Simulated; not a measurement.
# GaTm, PBE: a self-consistent calculation at fixed positions

Program: an electronic-structure code (development build), plane waves with its own PAW datasets. The cell is a known structure type with other elements put in, then strained and with its atoms displaced. It was generated, and needn't be a real material.

## Input

Lengths are in Å, energies in eV and positions fractional. Keys for the starting density, mixing and convergence are left out.

```yaml
crystal:
  lattice:
    - [0.043741, 3.016748, 2.959258]
    - [3.014019, 0.056715, 2.946284]
    - [2.980259, 2.970013, 0.090475]
  atoms:
    - { symbol: Ga, position: [0.054503, 0.998613, 0.924106] }
    - { symbol: Tm, position: [0.541035, 0.471249, 0.534361] }
kpoints:
  mp_grid: { grid: [5, 5, 5], shift: [0.5, 0.5, 0.0] }
magnetization:
  spin_polarized: false
scf:
  occupations: { method: fermi_dirac }
  lower_state_search: "off"
hamiltonian:
  pseudopotentials: { kind: paw }
  xc: pbe
basis:
  ecutwfc: 420
```

## Result

- Free energy: -16694.5850 eV per cell, -8347.2925 eV per atom (its zero depends on the PAW datasets)
- Energy extrapolated to zero smearing: -16694.4029 eV per cell
- Valence electrons: 36
- k-points at the start of the run: 63
- Spin: not polarised

Electrons near each atom are the smooth valence density's integral over a sphere (radii in Å: Ga 1.40, Tm 1.40). The spheres may overlap, only waves up to 11 Å⁻¹ are summed, and the values aren't ionic charges.

| Atom | Electrons |
|---|---|
| Ga 1 | 12.06 |
| Tm 2 | 20.91 |

Long-wave Fourier components of the smooth valence density, as its integral over the cell times exp(-iG·r), in electrons:

| h k l | d, Å | Re | Im |
|---|---|---|---|
| 1 1 1 | 3.479 | -6.60 | 6.34 |
| 1 0 0 | 3.411 | -7.16 | 1.04 |
| 0 1 0 | 3.390 | -6.86 | -2.94 |
| 0 0 1 | 3.338 | -7.77 | 8.03 |
| 0 1 1 | 2.974 | 23.6 | 3.68 |
| 1 0 1 | 2.964 | 22.8 | -5.87 |
| 1 1 0 | 2.905 | 23.8 | -4.11 |
| 2 1 1 | 2.112 | 17.5 | -7.87 |
| 1 2 1 | 2.106 | 19.3 | -0.29 |
| 1 1 2 | 2.102 | 16.5 | -1.81 |
| 1 -1 0 | 2.097 | 17.8 | -7.66 |
| 1 0 -1 | 2.052 | 16.8 | -5.65 |
| 0 1 -1 | 2.039 | 17.3 | 1.44 |
| 1 2 2 | 1.810 | -4.82 | 7.14 |

This state isn't known to be the ground state.
